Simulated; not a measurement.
# Rb2Pa2F12, r2SCAN: a self-consistent calculation at fixed positions

Program: an electronic-structure code (development build), plane waves with its own PAW datasets. The cell is strained, with displaced atoms. It was generated, and needn't be a real material.

## Input

Lengths are in Å, energies in eV and positions fractional. Keys for the starting density, mixing and convergence are left out.

```yaml
crystal:
  lattice:
    - [4.09456, 6.153347, -0.093528]
    - [4.268731, -6.269919, 0.151737]
    - [-0.042388, 0.119538, -5.993804]
  atoms:
    - { symbol: Rb, position: [0.254426, 0.768161, 0.553596] }
    - { symbol: Rb, position: [0.756186, 0.232522, 0.462496] }
    - { symbol: Pa, position: [0.499851, 0.997428, 0.986391] }
    - { symbol: Pa, position: [0.009378, 0.509375, 0.018605] }
    - { symbol: F, position: [0.438345, 0.597523, 0.886675] }
    - { symbol: F, position: [0.075862, 0.937557, 0.856436] }
    - { symbol: F, position: [0.582943, 0.441414, 0.130339] }
    - { symbol: F, position: [0.905858, 0.078986, 0.151002] }
    - { symbol: F, position: [0.684843, 0.921323, 0.757195] }
    - { symbol: F, position: [0.814443, 0.588379, 0.747243] }
    - { symbol: F, position: [0.940877, 0.691171, 0.260234] }
    - { symbol: F, position: [0.571791, 0.815468, 0.251168] }
    - { symbol: F, position: [0.319673, 0.068584, 0.251559] }
    - { symbol: F, position: [0.182551, 0.418793, 0.260606] }
    - { symbol: F, position: [0.075694, 0.310658, 0.776876] }
    - { symbol: F, position: [0.411559, 0.184457, 0.779105] }
kpoints:
  mp_grid: { grid: [3, 3, 3], shift: [0.5, 0.0, 0.5] }
magnetization:
  spin_polarized: false
scf:
  occupations: { method: cold, width: 0.0221 }
  lower_state_search: "off"
hamiltonian:
  pseudopotentials: { kind: paw }
  xc: r2scan
basis:
  ecutwfc: 500
```

## Result

- Free energy: -43596.1438 eV per cell, -2724.7590 eV per atom (its zero depends on the PAW datasets)
- Energy extrapolated to zero smearing: -43596.1438 eV per cell
- Valence electrons: 128
- k-points at the start of the run: 14
- Spin: not polarised

Electrons near each atom are the smooth valence density's integral over a sphere (radii in Å: Rb 1.40, Pa 1.40, F 0.96). The spheres may overlap, only waves up to 11 Å⁻¹ are summed, and the values aren't ionic charges.

| Atom | Electrons |
|---|---|
| Rb 1 | 7.48 |
| Rb 2 | 7.48 |
| Pa 3 | 9.48 |
| Pa 4 | 9.42 |
| F 5 | 6.55 |
| F 6 | 6.56 |
| F 7 | 6.54 |
| F 8 | 6.58 |
| F 9 | 6.67 |
| F 10 | 6.59 |
| F 11 | 6.66 |
| F 12 | 6.62 |
| F 13 | 6.65 |
| F 14 | 6.63 |
| F 15 | 6.63 |
| F 16 | 6.64 |

Long-wave Fourier components of the smooth valence density, as the integral over the cell of the density times exp(-iG·r), in electrons:

| h k l | d, Å | Re | Im |
|---|---|---|---|
| 0 1 0 | 7.024 | 2.94 | 2.27 |
| 1 0 0 | 6.847 | -0.12 | -0.20 |
| 1 -1 0 | 6.206 | -13.1 | 1.88 |
| 0 0 1 | 5.990 | 24.3 | -0.52 |
| 0 1 -1 | 4.635 | -0.64 | -2.89 |
| 1 0 1 | 4.533 | -1.81 | -1.81 |
| 0 1 1 | 4.484 | -2.20 | 1.94 |
| 1 0 -1 | 4.484 | -2.98 | 0.39 |
| 1 -1 1 | 4.397 | 8.27 | 2.97 |
| 1 -1 -1 | 4.228 | 5.00 | -0.94 |
| 1 1 0 | 4.180 | -16.4 | -2.13 |
| 1 -2 0 | 3.749 | -3.75 | 0.89 |
| 2 -1 0 | 3.668 | -3.42 | 0.39 |
| 0 2 0 | 3.512 | 12.1 | -2.51 |

This state isn't known to be the ground state.
